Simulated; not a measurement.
# SeNa2, PBE0 with spin-orbit coupling: a self-consistent calculation at fixed positions

Program: an electronic-structure code (development build), plane waves with its own PAW datasets. The cell is strained, with displaced atoms. It was generated, and needn't be a real material.

## Input

Lengths are in Å, energies in eV and positions fractional. Keys for the starting density, mixing and convergence are left out.

```yaml
crystal:
  lattice:
    - [0.035305, 3.430831, 3.47453]
    - [3.423272, 0.015814, 3.494021]
    - [3.44828, 3.47533, -0.009194]
  atoms:
    - { symbol: Se, position: [0.972754, 0.013247, 0.025763] }
    - { symbol: Na, position: [0.228306, 0.283572, 0.251609] }
    - { symbol: Na, position: [0.751687, 0.775491, 0.729095] }
kpoints:
  mp_grid: { grid: [3, 3, 3], shift: [0, 0, 0] }
magnetization:
  noncollinear: true
  spin_orbit: true
scf:
  occupations: { method: fermi_dirac }
hamiltonian:
  pseudopotentials: { kind: paw_fr }
  xc: pbe0
basis:
  ecutwfc: 420
```

## Result

The hybrid ran on the mesh above. Its free energy and density were then corrected to a 5×5×5 mesh, by adding the change that a PBE run showed between the two meshes.

- Free energy: -8446.5301 eV per cell, -2815.5100 eV per atom (its zero depends on the PAW datasets)
- Valence electrons: 34
- k-points at the start of the run: 14
- Spin: spinor wavefunctions, with every site's spin moment under 0.01 μB

Electrons near each atom are the smooth valence density's integral over a sphere (radii in Å: Se 1.40, Na 1.40). The spheres may overlap, only waves up to 11 Å⁻¹ are summed, and the values aren't ionic charges.

| Atom | Electrons |
|---|---|
| Se 1 | 15.05 |
| Na 2 | 8.24 |
| Na 3 | 8.26 |

Long-wave Fourier components of the smooth valence density, as its integral over the cell times exp(-iG·r), in electrons:

| h k l | d, Å | Re | Im |
|---|---|---|---|
| 0 0 1 | 4.014 | 11.7 | -2.16 |
| 1 1 1 | 4.001 | 13.2 | -0.97 |
| 0 1 0 | 3.975 | 12.5 | -0.99 |
| 1 0 0 | 3.946 | 13.7 | 2.26 |
| 1 1 0 | 3.489 | -1.98 | 2.78 |
| 1 0 1 | 3.445 | -1.99 | -1.62 |
| 0 1 1 | 3.418 | -2.30 | -1.15 |
| 0 1 -1 | 2.462 | 21.1 | -2.23 |
| 1 1 2 | 2.448 | 21.1 | -2.19 |
| 1 2 1 | 2.445 | 20.9 | -4.42 |
| 2 1 1 | 2.441 | 21.3 | 0.91 |
| 1 0 -1 | 2.438 | 20.7 | 3.05 |
| 1 -1 0 | 2.405 | 20.4 | 5.24 |
| 1 1 -1 | 2.104 | 9.09 | 1.77 |

This state isn't known to be the ground state.
